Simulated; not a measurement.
# Cs2Hg2Br6, PBE: a self-consistent calculation at fixed positions

Program: an electronic-structure code (development build), plane waves with its own PAW datasets. The cell is a slab in vacuum. It was generated, and needn't be a real material.

## Input

Lengths are in Å, energies in eV and positions fractional. Keys for the starting density, mixing and convergence are left out.

```yaml
crystal:
  lattice:
    - [5.761774, 0.0, 0.0]
    - [0.021886, -5.675172, 0.0]
    - [0.0, 0.0, 24.94443989]
  atoms:
    - { symbol: Cs, position: [0.033008, 0.941068, 0.44533997] }
    - { symbol: Cs, position: [0.076535, 0.887916, 0.67678718] }
    - { symbol: Hg, position: [0.500708, 0.476043, 0.32634243] }
    - { symbol: Hg, position: [0.552812, 0.422685, 0.55622912] }
    - { symbol: Br, position: [0.522746, 0.97641, 0.32321282] }
    - { symbol: Br, position: [0.55362, 0.915967, 0.55884903] }
    - { symbol: Br, position: [0.010986, 0.501974, 0.32461328] }
    - { symbol: Br, position: [0.04134, 0.417803, 0.55924821] }
    - { symbol: Br, position: [0.53317, 0.458017, 0.4455791] }
    - { symbol: Br, position: [0.573772, 0.37604, 0.67461218] }
kpoints:
  mp_grid: { grid: [3, 3, 1], shift: [0.5, 0.0, 0.0] }
magnetization:
  spin_polarized: false
scf:
  occupations: { method: fermi_dirac }
hamiltonian:
  pseudopotentials: { kind: paw }
  xc: pbe
basis:
  ecutwfc: 420
efield:
  axis: 3
  dipole_correction: true
```

## Result

- Free energy: -55676.7857 eV per cell, -5567.6786 eV per atom (its zero depends on the PAW datasets)
- Energy extrapolated to zero smearing: -55676.7410 eV per cell
- Valence electrons: 100
- k-points at the start of the run: 5
- Spin: not polarised

Electrons near each atom are the smooth valence density's integral over a sphere (radii in Å: Cs 1.40, Hg 1.40, Br 1.40). The spheres may overlap, only waves up to 11 Å⁻¹ are summed, and the values aren't ionic charges.

| Atom | Electrons |
|---|---|
| Cs 1 | 6.67 |
| Cs 2 | 6.66 |
| Hg 3 | 18.34 |
| Hg 4 | 18.38 |
| Br 5 | 5.97 |
| Br 6 | 6.03 |
| Br 7 | 5.97 |
| Br 8 | 6.02 |
| Br 9 | 6.02 |
| Br 10 | 6.01 |

Long-wave Fourier components of the smooth valence density, as its integral over the cell times exp(-iG·r), in electrons:

| h k l | d, Å | Re | Im |
|---|---|---|---|
| 0 0 1 | 24.944 | -68.8 | -9.34 |
| 0 0 2 | 12.472 | 8.16 | 2.27 |
| 0 0 3 | 8.315 | 22.7 | 18.0 |
| 0 0 4 | 6.236 | -6.69 | -32.2 |
| 1 0 0 | 5.762 | -32.0 | 5.97 |
| 0 1 0 | 5.675 | -30.9 | -8.72 |
| 1 0 1 | 5.614 | 20.6 | 4.15 |
| 1 0 -1 | 5.614 | 23.4 | -15.2 |
| 0 1 1 | 5.534 | 22.7 | 17.5 |
| 0 1 -1 | 5.534 | 19.7 | -2.70 |
| 1 0 2 | 5.231 | 1.07 | 1.01 |
| 1 0 -2 | 5.231 | -5.50 | 7.57 |
| 0 1 2 | 5.166 | -6.15 | -8.61 |
| 0 1 -2 | 5.166 | 2.13 | -0.25 |

This state isn't known to be the ground state.
